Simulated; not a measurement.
# Ru2O4, r2SCAN: a self-consistent calculation at fixed positions

Program: an electronic-structure code (development build), plane waves with its own PAW datasets. The cell matches entry 1538150 of the Crystallography Open Database, at 1.035 times its volume per atom.

## Input

Lengths are in Å, energies in eV and positions fractional. Keys for the starting density, mixing and convergence are left out.

```yaml
crystal:
  lattice:
    - [4.571815, 0.0, 0.0]
    - [0.0, 4.571815, 0.0]
    - [0.0, 0.0, 3.15172]
  atoms:
    - { symbol: Ru, position: [0.0, 0.0, 0.0] }
    - { symbol: Ru, position: [0.5, 0.5, 0.5] }
    - { symbol: O, position: [0.31, 0.31, 0.0] }
    - { symbol: O, position: [0.19, 0.81, 0.5] }
    - { symbol: O, position: [0.69, 0.69, 0.0] }
    - { symbol: O, position: [0.81, 0.19, 0.5] }
kpoints:
  mp_grid: { grid: [4, 4, 6], shift: [0.5, 0.5, 0.5] }
magnetization:
  spin_polarized: false
scf:
  occupations: { method: fermi_dirac, width: 0.0605 }
  lower_state_search: "off"
hamiltonian:
  pseudopotentials: { kind: paw }
  xc: r2scan
basis:
  ecutwfc: 500
```

## Result

- Free energy: -14052.2594 eV per cell, -2342.0432 eV per atom (its zero depends on the PAW datasets)
- Energy extrapolated to zero smearing: -14052.2343 eV per cell
- Valence electrons: 56
- k-points at the start of the run: 9
- Spin: not polarised

Electrons near each atom are the smooth valence density's integral over a sphere (radii in Å: Ru 1.40, O 0.95). The spheres may overlap, only waves up to 11 Å⁻¹ are summed, and the values aren't ionic charges.

| Atom | Electrons |
|---|---|
| Ru 1 | 15.57 |
| Ru 2 | 15.57 |
| O 3 | 5.71 |
| O 4 | 5.71 |
| O 5 | 5.71 |
| O 6 | 5.71 |

Long-wave Fourier components of the smooth valence density, as its integral over the cell times exp(-iG·r), in electrons:

| h k l | d, Å | Re | Im |
|---|---|---|---|
| 1 1 0 | 3.233 | 22.6 | 0.00 |
| 1 -1 0 | 3.233 | 22.6 | 0.00 |
| 0 1 1 | 2.595 | 10.6 | 0.00 |
| 0 1 -1 | 2.595 | 10.6 | 0.00 |
| 1 0 1 | 2.595 | 10.6 | 0.00 |
| 1 0 -1 | 2.595 | 10.6 | 0.00 |
| 0 2 0 | 2.286 | 3.90 | 0.00 |
| 2 0 0 | 2.286 | 3.90 | 0.00 |
| 1 1 1 | 2.257 | -11.9 | 0.00 |
| 1 1 -1 | 2.257 | -11.9 | 0.00 |
| 1 -1 1 | 2.257 | 11.9 | 0.00 |
| 1 -1 -1 | 2.257 | 11.9 | 0.00 |
| 1 2 0 | 2.045 | 7.98 | 0.00 |
| 1 -2 0 | 2.045 | -7.98 | 0.00 |

This state isn't known to be the ground state.
